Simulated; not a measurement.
# Ba4Br4Se4Ge2, a composed functional: a self-consistent calculation at fixed positions

Program: an electronic-structure code (development build), plane waves with its own PAW datasets. The cell is a slab in vacuum. It was generated, and needn't be a real material.

## Input

Lengths are in Å, energies in eV and positions fractional. Keys for the starting density, mixing and convergence are left out.

```yaml
crystal:
  lattice:
    - [6.908934, 0.0, 0.0]
    - [0.366609, -9.31632, 0.0]
    - [0.0, 0.0, 23.08068548]
  atoms:
    - { symbol: Ba, position: [0.686193, 0.839903, 0.63172671] }
    - { symbol: Ba, position: [0.223614, 0.835567, 0.48571068] }
    - { symbol: Br, position: [0.732609, 0.349186, 0.44035549] }
    - { symbol: Br, position: [0.25914, 0.571635, 0.36827329] }
    - { symbol: Se, position: [0.450237, 0.084895, 0.55865909] }
    - { symbol: Se, position: [0.955124, 0.604673, 0.55700177] }
    - { symbol: Se, position: [0.451649, 0.602044, 0.55259231] }
    - { symbol: Se, position: [0.961797, 0.062745, 0.5572173] }
    - { symbol: Ge, position: [0.715694, 0.601771, 0.48641769] }
    - { symbol: Ge, position: [0.169437, 0.090943, 0.62207749] }
    - { symbol: Ba, position: [0.692651, 0.333857, 0.62050262] }
    - { symbol: Ba, position: [0.205651, 0.337881, 0.49052998] }
    - { symbol: Br, position: [0.720588, 0.813788, 0.43828506] }
    - { symbol: Br, position: [0.237477, 0.082561, 0.37264928] }
kpoints:
  mp_grid: { grid: [3, 2, 1], shift: [0.5, 0.0, 0.0] }
magnetization:
  spin_polarized: false
scf:
  occupations: { method: cold, width: 0.0758 }
  lower_state_search: "off"
hamiltonian:
  pseudopotentials: { kind: paw }
  xc: { exchange: { rpbe: 0.57, rpw86: 0.43 }, correlation: pbe }
efield:
  axis: 3
  dipole_correction: true
  amplitude: 0.018
basis:
  ecutwfc: 420
```

## Result

- Free energy: -65708.2318 eV per cell, -4693.4451 eV per atom (its zero depends on the PAW datasets)
- Energy extrapolated to zero smearing: -65708.2317 eV per cell
- Valence electrons: 160
- k-points at the start of the run: 4
- Spin: not polarised

Electrons near each atom are the smooth valence density's integral over a sphere (radii in Å: Ba 1.40, Br 1.40, Se 1.40, Ge 1.40). The spheres may overlap, only waves up to 11 Å⁻¹ are summed, and the values aren't ionic charges.

| Atom | Electrons |
|---|---|
| Ba 1 | 7.33 |
| Ba 2 | 7.34 |
| Br 3 | 5.99 |
| Br 4 | 5.97 |
| Se 5 | 15.09 |
| Se 6 | 15.11 |
| Se 7 | 15.12 |
| Se 8 | 15.33 |
| Ge 9 | 13.12 |
| Ge 10 | 13.17 |
| Ba 11 | 7.31 |
| Ba 12 | 7.31 |
| Br 13 | 6.11 |
| Br 14 | 5.98 |

Long-wave Fourier components of the smooth valence density, as its integral over the cell times exp(-iG·r), in electrons:

| h k l | d, Å | Re | Im |
|---|---|---|---|
| 0 0 1 | 23.081 | -139 | 27.4 |
| 0 0 2 | 11.540 | 87.4 | -44.6 |
| 0 1 0 | 9.316 | 2.28 | 5.70 |
| 0 1 1 | 8.639 | 5.52 | 4.00 |
| 0 1 -1 | 8.639 | -3.08 | -18.2 |
| 0 0 3 | 7.694 | -32.5 | 47.7 |
| 0 1 2 | 7.249 | -15.9 | -5.66 |
| 0 1 -2 | 7.249 | -3.16 | 26.8 |
| 1 0 0 | 6.904 | 0.12 | -1.85 |
| 1 0 1 | 6.614 | -5.88 | 0.96 |
| 1 0 -1 | 6.614 | 5.97 | -1.83 |
| 0 1 3 | 5.932 | 22.6 | -0.54 |
| 0 1 -3 | 5.932 | 12.5 | -27.4 |
| 1 0 2 | 5.924 | 4.66 | 2.96 |

This state isn't known to be the ground state.
